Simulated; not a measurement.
# Tl2Se4Al, r2SCAN: a self-consistent calculation at fixed positions

Program: an electronic-structure code (development build), plane waves with its own PAW datasets. The cell is a crystal's, with a point defect. It was generated, and needn't be a real material.

## Input

Lengths are in Å, energies in eV and positions fractional. Keys for the starting density, mixing and convergence are left out.

```yaml
crystal:
  lattice:
    - [-0.083122, 0.017983, 6.129307]
    - [4.040642, -4.065052, 2.999667]
    - [4.099318, 4.040606, -3.106523]
  atoms:
    - { symbol: Tl, position: [0.258591, 0.01406, 0.987643] }
    - { symbol: Tl, position: [0.768484, 0.004936, 0.018248] }
    - { symbol: Se, position: [0.688091, 0.486556, 0.854551] }
    - { symbol: Se, position: [0.192755, 0.176035, 0.519856] }
    - { symbol: Se, position: [0.338838, 0.52779, 0.200883] }
    - { symbol: Se, position: [0.811333, 0.884718, 0.477068] }
    - { symbol: Al, position: [0.728325, 0.486573, 0.495765] }
kpoints:
  mp_grid: { grid: [4, 3, 3], shift: [0.5, 0.5, 0.0] }
magnetization:
  spin_polarized: false
scf:
  occupations: { method: gaussian, width: 0.0197 }
  lower_state_search: "off"
hamiltonian:
  pseudopotentials: { kind: paw }
  xc: r2scan
total_charge: 2
basis:
  ecutwfc: 500
```

## Result

- Free energy: -45381.4832 eV per cell, -6483.0690 eV per atom (its zero depends on the PAW datasets)
- Energy extrapolated to zero smearing: -45381.4816 eV per cell
- Valence electrons: 91
- k-points at the start of the run: 18
- Spin: not polarised

Electrons near each atom are the smooth valence density's integral over a sphere (radii in Å: Tl 1.40, Se 1.40, Al 1.40). The spheres may overlap, only waves up to 11 Å⁻¹ are summed, and the values aren't ionic charges.

| Atom | Electrons |
|---|---|
| Tl 1 | 11.05 |
| Tl 2 | 11.05 |
| Se 3 | 14.63 |
| Se 4 | 14.54 |
| Se 5 | 14.80 |
| Se 6 | 14.49 |
| Al 7 | 2.04 |

Long-wave Fourier components of the smooth valence density, as its integral over the cell times exp(-iG·r), in electrons:

| h k l | d, Å | Re | Im |
|---|---|---|---|
| 0 1 0 | 5.766 | 8.17 | -3.42 |
| 0 0 1 | 5.732 | 4.18 | -3.02 |
| 1 0 -1 | 4.959 | 1.33 | 0.32 |
| 1 0 0 | 4.905 | -2.11 | 2.26 |
| 1 1 -1 | 4.879 | -4.28 | -1.15 |
| 1 1 0 | 4.833 | 1.98 | -0.53 |
| 0 1 1 | 4.069 | -2.16 | 2.95 |
| 0 1 -1 | 4.062 | -13.4 | 1.01 |
| 1 -1 -1 | 3.171 | -37.3 | -5.15 |
| 1 -1 0 | 3.155 | 29.4 | 3.04 |
| 1 0 -2 | 3.152 | 32.3 | 5.94 |
| 1 1 -2 | 3.130 | -30.1 | -3.69 |
| 1 0 1 | 3.111 | -24.7 | 5.13 |
| 1 2 -1 | 3.108 | 25.8 | -8.62 |

This state isn't known to be the ground state.
